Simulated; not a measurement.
# Ba3In2Cl2O5, PBE: a self-consistent calculation at fixed positions

Program: an electronic-structure code (development build), plane waves with its own PAW datasets. The cell is disordered. It was generated, and needn't be a real material.

## Input

Lengths are in Å, energies in eV and positions fractional. Keys for the starting density, mixing and convergence are left out.

```yaml
crystal:
  lattice:
    - [6.089733, 1.207262, -0.51762]
    - [0.396324, 6.419653, -0.205471]
    - [1.134023, 1.192861, 5.75518]
  atoms:
    - { symbol: Ba, position: [0.217397, 0.416234, 0.13245] }
    - { symbol: Ba, position: [0.94295, 0.003937, 0.436158] }
    - { symbol: Ba, position: [0.767455, 0.353174, 0.85767] }
    - { symbol: In, position: [0.763627, 0.868946, 0.040612] }
    - { symbol: In, position: [0.460979, 0.945138, 0.407473] }
    - { symbol: Cl, position: [0.190489, 0.556297, 0.566755] }
    - { symbol: Cl, position: [0.188479, 0.836133, 0.838073] }
    - { symbol: O, position: [0.599974, 0.351188, 0.335482] }
    - { symbol: O, position: [0.970347, 0.670377, 0.801825] }
    - { symbol: O, position: [0.505316, 0.579891, 0.492509] }
    - { symbol: O, position: [0.579671, 0.619125, 0.191423] }
    - { symbol: O, position: [0.201577, 0.139598, 0.692617] }
kpoints:
  mp_grid: { grid: [3, 3, 3], shift: [0.5, 0.5, 0.0] }
magnetization:
  spin_polarized: false
scf:
  occupations: { method: fermi_dirac }
  lower_state_search: "off"
hamiltonian:
  pseudopotentials: { kind: paw }
  xc: pbe
basis:
  ecutwfc: 420
```

## Result

- Free energy: -34028.7492 eV per cell, -2835.7291 eV per atom (its zero depends on the PAW datasets)
- Energy extrapolated to zero smearing: -34028.5956 eV per cell
- Valence electrons: 100
- k-points at the start of the run: 14
- Spin: not polarised

Electrons near each atom are the smooth valence density's integral over a sphere (radii in Å: Ba 1.40, In 1.40, Cl 1.28, O 0.95). The spheres may overlap, only waves up to 11 Å⁻¹ are summed, and the values aren't ionic charges.

| Atom | Electrons |
|---|---|
| Ba 1 | 7.45 |
| Ba 2 | 7.53 |
| Ba 3 | 7.44 |
| In 4 | 11.73 |
| In 5 | 11.53 |
| Cl 6 | 6.43 |
| Cl 7 | 6.40 |
| O 8 | 5.47 |
| O 9 | 5.69 |
| O 10 | 5.49 |
| O 11 | 5.52 |
| O 12 | 5.49 |

Long-wave Fourier components of the smooth valence density, as its integral over the cell times exp(-iG·r), in electrons:

| h k l | d, Å | Re | Im |
|---|---|---|---|
| 0 1 0 | 6.151 | 0.80 | 11.8 |
| 1 0 0 | 5.990 | -4.25 | 1.96 |
| 0 0 1 | 5.857 | -4.75 | -3.73 |
| 1 1 0 | 4.911 | 1.16 | 2.38 |
| 0 1 1 | 4.598 | -4.00 | 3.41 |
| 1 0 1 | 4.421 | 19.1 | 32.1 |
| 1 1 1 | 4.209 | -6.72 | 10.0 |
| 1 0 -1 | 3.988 | 2.68 | -7.00 |
| 0 1 -1 | 3.957 | -2.78 | 4.65 |
| 1 -1 0 | 3.859 | 6.68 | 1.94 |
| 1 1 -1 | 3.435 | -7.46 | 6.70 |
| 1 -1 -1 | 3.264 | -6.27 | 6.51 |
| 1 -1 1 | 3.183 | 15.5 | -6.60 |
| 0 2 0 | 3.075 | 8.91 | 7.42 |

This state isn't known to be the ground state.
